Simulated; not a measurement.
# Hg2As4O8, a composed functional: a self-consistent calculation at fixed positions

Program: an electronic-structure code (development build), plane waves with its own PAW datasets. The cell is a known structure type with other elements put in, then strained and with its atoms displaced. It was generated, and needn't be a real material.

## Input

Lengths are in Å, energies in eV and positions fractional. Keys for the starting density, mixing and convergence are left out.

```yaml
crystal:
  lattice:
    - [0.090497, 4.705636, 4.567348]
    - [4.62004, 0.078775, 4.579071]
    - [4.685913, 4.783232, 0.012902]
  atoms:
    - { symbol: Hg, position: [0.371669, 0.384641, 0.375002] }
    - { symbol: Hg, position: [0.631269, 0.617955, 0.621372] }
    - { symbol: As, position: [0.015578, 0.985263, 0.01646] }
    - { symbol: As, position: [0.488621, 0.989757, 0.002388] }
    - { symbol: As, position: [0.996943, 0.004404, 0.491993] }
    - { symbol: As, position: [0.007559, 0.489509, 0.994098] }
    - { symbol: O, position: [0.236246, 0.228564, 0.226171] }
    - { symbol: O, position: [0.198297, 0.766024, 0.779042] }
    - { symbol: O, position: [0.238585, 0.212209, 0.817533] }
    - { symbol: O, position: [0.78648, 0.181005, 0.769597] }
    - { symbol: O, position: [0.797266, 0.234394, 0.223983] }
    - { symbol: O, position: [0.763397, 0.757353, 0.787363] }
    - { symbol: O, position: [0.225776, 0.821469, 0.22741] }
    - { symbol: O, position: [0.767003, 0.780264, 0.188832] }
kpoints:
  mp_grid: { grid: [4, 4, 4], shift: [0.0, 0.5, 0.5] }
magnetization:
  spin_polarized: false
scf:
  occupations: { method: fermi_dirac }
  lower_state_search: "off"
hamiltonian:
  pseudopotentials: { kind: paw }
  xc: { exchange: { rpbe: 0.9, slater: 0.1 }, correlation: pbe }
basis:
  ecutwfc: 420
```

## Result

- Free energy: -51496.6271 eV per cell, -3678.3305 eV per atom (its zero depends on the PAW datasets)
- Energy extrapolated to zero smearing: -51496.5511 eV per cell
- Valence electrons: 148
- k-points at the start of the run: 32
- Spin: not polarised

Electrons near each atom are the smooth valence density's integral over a sphere (radii in Å: Hg 1.40, As 1.40, O 0.95). The spheres may overlap, only waves up to 11 Å⁻¹ are summed, and the values aren't ionic charges.

| Atom | Electrons |
|---|---|
| Hg 1 | 18.44 |
| Hg 2 | 18.45 |
| As 3 | 14.12 |
| As 4 | 14.14 |
| As 5 | 13.88 |
| As 6 | 13.94 |
| O 7 | 5.60 |
| O 8 | 5.57 |
| O 9 | 5.65 |
| O 10 | 5.56 |
| O 11 | 5.61 |
| O 12 | 5.60 |
| O 13 | 5.71 |
| O 14 | 5.57 |

Long-wave Fourier components of the smooth valence density, as its integral over the cell times exp(-iG·r), in electrons:

| h k l | d, Å | Re | Im |
|---|---|---|---|
| 1 1 1 | 5.410 | -9.16 | -4.10 |
| 0 0 1 | 5.389 | 11.1 | -2.07 |
| 0 1 0 | 5.291 | 9.42 | 1.07 |
| 1 0 0 | 5.272 | 9.62 | -2.23 |
| 1 0 1 | 4.703 | -0.46 | -3.67 |
| 0 1 1 | 4.606 | 2.18 | -0.89 |
| 1 1 0 | 4.567 | 0.86 | -2.89 |
| 1 1 2 | 3.347 | -29.8 | -3.72 |
| 2 1 1 | 3.276 | -28.5 | 0.71 |
| 0 1 -1 | 3.276 | 29.6 | 3.49 |
| 1 2 1 | 3.252 | -28.7 | -0.65 |
| 1 -1 0 | 3.237 | 28.7 | -1.07 |
| 1 0 -1 | 3.234 | 28.5 | -2.17 |
| 2 1 2 | 2.851 | 34.1 | -0.54 |

This state isn't known to be the ground state.
